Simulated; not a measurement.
# Ba2ZnN2, PBE: a self-consistent calculation at fixed positions

Program: an electronic-structure code (development build), plane waves with its own PAW datasets. The cell is disordered. It was generated, and needn't be a real material.

## Input

Lengths are in Å, energies in eV and positions fractional. Keys for the starting density, mixing and convergence are left out.

```yaml
crystal:
  lattice:
    - [4.424222, -0.217114, -0.500777]
    - [1.518892, 4.819141, 0.30623]
    - [-0.786877, 0.360657, 5.978309]
  atoms:
    - { symbol: Ba, position: [0.142151, 0.641798, 0.78421] }
    - { symbol: Ba, position: [0.395828, 0.940332, 0.30802] }
    - { symbol: Zn, position: [0.818728, 0.335731, 0.416728] }
    - { symbol: "N", position: [0.756652, 0.579726, 0.077425] }
    - { symbol: "N", position: [0.7821, 0.022577, 0.002698] }
kpoints:
  mp_grid: { grid: [4, 4, 3], shift: [0.5, 0.5, 0.0] }
magnetization:
  spin_polarized: false
scf:
  occupations: { method: fermi_dirac }
  lower_state_search: "off"
hamiltonian:
  pseudopotentials: { kind: paw }
  xc: pbe
basis:
  ecutwfc: 420
```

## Result

- Free energy: -15983.3315 eV per cell, -3196.6663 eV per atom (its zero depends on the PAW datasets)
- Energy extrapolated to zero smearing: -15983.3227 eV per cell
- Valence electrons: 42
- k-points at the start of the run: 24
- Spin: not polarised

Electrons near each atom are the smooth valence density's integral over a sphere (radii in Å: Ba 1.40, Zn 1.40, N 1.02). The spheres may overlap, only waves up to 11 Å⁻¹ are summed, and the values aren't ionic charges.

| Atom | Electrons |
|---|---|
| Ba 1 | 7.40 |
| Ba 2 | 7.44 |
| Zn 3 | 11.18 |
| N 4 | 4.44 |
| N 5 | 4.35 |

Long-wave Fourier components of the smooth valence density, as its integral over the cell times exp(-iG·r), in electrons:

| h k l | d, Å | Re | Im |
|---|---|---|---|
| 0 0 1 | 5.796 | -1.48 | -7.28 |
| 0 1 0 | 4.856 | -2.80 | -0.23 |
| 1 0 0 | 4.160 | 4.26 | 9.79 |
| 0 1 1 | 4.022 | -2.54 | 4.95 |
| 1 0 -1 | 3.921 | -7.65 | -4.49 |
| 1 1 0 | 3.696 | 3.22 | -6.79 |
| 0 1 -1 | 3.481 | 7.56 | 10.8 |
| 1 1 -1 | 3.318 | 8.35 | 7.91 |
| 1 0 1 | 3.014 | 5.21 | 2.60 |
| 1 1 1 | 2.947 | -14.3 | 9.02 |
| 0 0 2 | 2.898 | 3.90 | 7.82 |
| 1 -1 -1 | 2.839 | 11.4 | -1.41 |
| 1 -1 0 | 2.804 | -12.4 | -1.37 |
| 1 0 -2 | 2.754 | 3.95 | 9.85 |

This state isn't known to be the ground state.
